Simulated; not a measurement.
# Hf3Ca3P3, PBE: a self-consistent calculation at fixed positions

Program: an electronic-structure code (development build), plane waves with its own PAW datasets. The cell is a known structure type with other elements put in, then strained and with its atoms displaced. It was generated, and needn't be a real material.

## Input

Lengths are in Å, energies in eV and positions fractional. Keys for the starting density, mixing and convergence are left out.

```yaml
crystal:
  lattice:
    - [6.995272, 0.009621, -0.000833]
    - [-3.489304, 6.019095, 0.002522]
    - [-0.000494, 0.001441, 4.131251]
  atoms:
    - { symbol: Hf, position: [0.282825, 0.038744, 0.065552] }
    - { symbol: Hf, position: [0.733692, 0.723907, 0.035414] }
    - { symbol: Hf, position: [0.0316, 0.253036, 0.964099] }
    - { symbol: Ca, position: [0.609028, 0.04245, 0.552358] }
    - { symbol: Ca, position: [0.439775, 0.438843, 0.504461] }
    - { symbol: Ca, position: [0.067483, 0.657754, 0.481516] }
    - { symbol: P, position: [0.382021, 0.677316, 0.054949] }
    - { symbol: P, position: [0.657027, 0.314612, 0.039288] }
    - { symbol: P, position: [0.956596, 0.00831, 0.48261] }
kpoints:
  mp_grid: { grid: [3, 3, 4], shift: [0.0, 0.0, 0.5] }
magnetization:
  spin_polarized: false
scf:
  occupations: { method: gaussian, width: 0.0337 }
  lower_state_search: "off"
hamiltonian:
  pseudopotentials: { kind: paw }
  xc: pbe
basis:
  ecutwfc: 420
```

## Result

- Free energy: -54884.2560 eV per cell, -6098.2507 eV per atom (its zero depends on the PAW datasets)
- Energy extrapolated to zero smearing: -54884.2528 eV per cell
- Valence electrons: 123
- k-points at the start of the run: 18
- Spin: not polarised

Electrons near each atom are the smooth valence density's integral over a sphere (radii in Å: Hf 1.40, Ca 1.40, P 1.39). The spheres may overlap, only waves up to 11 Å⁻¹ are summed, and the values aren't ionic charges.

| Atom | Electrons |
|---|---|
| Hf 1 | 24.25 |
| Hf 2 | 24.28 |
| Hf 3 | 24.16 |
| Ca 4 | 8.83 |
| Ca 5 | 8.83 |
| Ca 6 | 8.66 |
| P 7 | 4.88 |
| P 8 | 4.88 |
| P 9 | 4.86 |

Long-wave Fourier components of the smooth valence density, as its integral over the cell times exp(-iG·r), in electrons:

| h k l | d, Å | Re | Im |
|---|---|---|---|
| 1 0 0 | 6.057 | 7.59 | -3.78 |
| 1 -1 0 | 6.042 | 22.3 | -1.17 |
| 0 1 0 | 6.024 | 14.7 | -4.59 |
| 0 0 1 | 4.131 | 41.0 | -8.70 |
| 2 -1 0 | 3.498 | -15.5 | 31.1 |
| 1 1 0 | 3.487 | -23.9 | -24.8 |
| 1 -2 0 | 3.479 | -22.8 | -24.0 |
| 1 0 1 | 3.413 | 8.31 | 3.02 |
| 1 0 -1 | 3.413 | 16.1 | -5.75 |
| 1 -1 -1 | 3.411 | 35.4 | 4.60 |
| 1 -1 1 | 3.409 | 9.94 | -4.35 |
| 0 1 1 | 3.408 | 20.6 | -9.83 |
| 0 1 -1 | 3.406 | 4.80 | -1.48 |
| 2 0 0 | 3.028 | -6.94 | -8.14 |

This state isn't known to be the ground state.
